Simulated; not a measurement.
# SrN2F6, PBE: a self-consistent calculation at fixed positions

Program: an electronic-structure code (development build), plane waves with its own PAW datasets. The cell is a known structure type with other elements put in, then strained and with its atoms displaced. It was generated, and needn't be a real material.

## Input

Lengths are in Å, energies in eV and positions fractional. Keys for the starting density, mixing and convergence are left out.

```yaml
crystal:
  lattice:
    - [2.599024, 4.251883, -0.130725]
    - [-2.409207, 4.142293, -0.026065]
    - [-0.106516, -0.092128, 5.128325]
  atoms:
    - { symbol: Sr, position: [0.031347, 0.979343, 0.003128] }
    - { symbol: "N", position: [0.35096, 0.325139, 0.500455] }
    - { symbol: "N", position: [0.6651, 0.698526, 0.523363] }
    - { symbol: F, position: [0.398585, 0.600715, 0.307241] }
    - { symbol: F, position: [0.981704, 0.389606, 0.292498] }
    - { symbol: F, position: [0.640362, 0.96705, 0.290322] }
    - { symbol: F, position: [0.014161, 0.619388, 0.669199] }
    - { symbol: F, position: [0.635734, 0.358746, 0.718271] }
    - { symbol: F, position: [0.389824, 0.008825, 0.704224] }
kpoints:
  mp_grid: { grid: [4, 4, 4], shift: [0.0, 0.5, 0.0] }
magnetization:
  spin_polarized: false
scf:
  occupations: { method: fermi_dirac }
  lower_state_search: "off"
hamiltonian:
  pseudopotentials: { kind: paw }
  xc: pbe
basis:
  ecutwfc: 420
```

## Result

- Free energy: -9149.1419 eV per cell, -1016.5713 eV per atom (its zero depends on the PAW datasets)
- Energy extrapolated to zero smearing: -9149.0986 eV per cell
- Valence electrons: 62
- k-points at the start of the run: 32
- Spin: not polarised

Electrons near each atom are the smooth valence density's integral over a sphere (radii in Å: Sr 1.40, N 1.02, F 0.96). The spheres may overlap, only waves up to 11 Å⁻¹ are summed, and the values aren't ionic charges.

| Atom | Electrons |
|---|---|
| Sr 1 | 8.06 |
| N 2 | 4.23 |
| N 3 | 4.25 |
| F 4 | 6.65 |
| F 5 | 6.63 |
| F 6 | 6.62 |
| F 7 | 6.64 |
| F 8 | 6.63 |
| F 9 | 6.64 |

Long-wave Fourier components of the smooth valence density, as its integral over the cell times exp(-iG·r), in electrons:

| h k l | d, Å | Re | Im |
|---|---|---|---|
| 0 0 1 | 5.122 | -12.8 | 0.01 |
| 1 0 0 | 4.380 | -3.25 | 0.94 |
| 0 1 0 | 4.216 | -2.65 | 0.98 |
| 1 1 0 | 4.192 | -3.59 | 0.61 |
| 1 0 -1 | 3.421 | 8.16 | 0.17 |
| 1 1 -1 | 3.302 | 11.7 | -2.04 |
| 0 1 1 | 3.281 | 11.6 | 0.33 |
| 1 0 1 | 3.244 | 9.66 | -1.74 |
| 0 1 -1 | 3.229 | 8.41 | -2.04 |
| 1 1 1 | 3.189 | 9.67 | -1.44 |
| 0 0 2 | 2.561 | -14.9 | -1.49 |
| 1 -1 0 | 2.501 | -4.58 | -0.56 |
| 2 1 0 | 2.486 | -3.22 | -1.30 |
| 1 2 0 | 2.396 | -6.42 | -2.04 |

This state isn't known to be the ground state.
